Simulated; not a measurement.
# FeSnTiRu3YB2, a composed functional: a self-consistent calculation at fixed positions

Program: an electronic-structure code (development build), plane waves with its own PAW datasets. The cell is a stack of two films. It was generated, and needn't be a real material.

## Input

Lengths are in Å, energies in eV and positions fractional. Keys for the starting density, mixing and convergence are left out.

```yaml
crystal:
  lattice:
    - [4.880611, -0.04381, -0.006047]
    - [2.478245, -4.248225, -0.01647]
    - [-0.008918, 0.022897, 7.258183]
  atoms:
    - { symbol: Fe, position: [0.297704, 0.057694, 0.084108], spin: 4.0 }
    - { symbol: Sn, position: [0.934765, 0.759847, 0.311575] }
    - { symbol: Ti, position: [0.581272, 0.420155, 0.166218], spin: 1.0 }
    - { symbol: Ru, position: [0.907997, 0.652344, 0.810746], spin: 2.0 }
    - { symbol: Ru, position: [0.350871, 0.713264, 0.863308], spin: 2.0 }
    - { symbol: Ru, position: [0.841908, 0.208124, 0.84633], spin: 2.0 }
    - { symbol: "Y", position: [0.301134, 0.242256, 0.527098] }
    - { symbol: B, position: [0.676422, 0.546954, 0.602548] }
    - { symbol: B, position: [0.00341, 0.874474, 0.565344] }
kpoints:
  mp_grid: { grid: [4, 4, 3], shift: [0.0, 0.0, 0.5] }
magnetization:
  spin_polarized: true
scf:
  occupations: { method: methfessel_paxton, width: 0.0184 }
hamiltonian:
  pseudopotentials: { kind: paw }
  xc: { exchange: r2scan, correlation: pbesol }
basis:
  ecutwfc: 500
```

## Result

- Free energy: -34916.0475 eV per cell, -3879.5608 eV per atom (its zero depends on the PAW datasets)
- Energy extrapolated to zero smearing: -34916.0475 eV per cell
- Valence electrons: 107
- k-points at the start of the run: 26
- Spin: collinear
- Total spin moment of the cell: about 2.8 μB

Electrons near each atom are the smooth valence density's integral over a sphere (radii in Å: Fe 1.40, Sn 1.40, Ti 1.40, Ru 1.40, Y 1.40, B 1.15). The spheres may overlap, only waves up to 11 Å⁻¹ are summed, and the values aren't ionic charges. The spin moments are the program's own, from other spheres that don't overlap.

| Atom | Electrons | Spin moment, μB |
|---|---|---|
| Fe 1 | 15.51 | 2.92 |
| Sn 2 | 12.62 | 0.00 |
| Ti 3 | 10.83 | -0.76 |
| Ru 4 | 15.63 | 0.20 |
| Ru 5 | 15.74 | 0.33 |
| Ru 6 | 15.60 | 0.34 |
| Y 7 | 8.94 | -0.02 |
| B 8 | 2.70 | -0.02 |
| B 9 | 2.83 | -0.04 |

Long-wave Fourier components of the smooth valence density, as its integral over the cell times exp(-iG·r), in electrons:

| h k l | d, Å | Re | Im |
|---|---|---|---|
| 0 0 1 | 7.258 | 23.1 | 12.3 |
| 1 1 0 | 4.259 | 3.80 | -3.51 |
| 0 1 0 | 4.226 | -1.77 | 6.26 |
| 1 0 0 | 4.194 | 6.25 | -2.14 |
| 1 1 -1 | 3.682 | 6.64 | -23.0 |
| 1 1 1 | 3.665 | 18.4 | -10.6 |
| 0 1 -1 | 3.662 | 8.27 | 5.85 |
| 0 1 1 | 3.642 | -0.73 | -6.56 |
| 1 0 1 | 3.633 | -12.2 | 5.46 |
| 1 0 -1 | 3.629 | -1.12 | -12.0 |
| 0 0 2 | 3.629 | -10.7 | 12.6 |
| 1 1 -2 | 2.769 | 2.47 | -18.0 |
| 0 1 -2 | 2.762 | 28.8 | -6.65 |
| 1 1 2 | 2.755 | -15.1 | 0.26 |

This state isn't known to be the ground state.
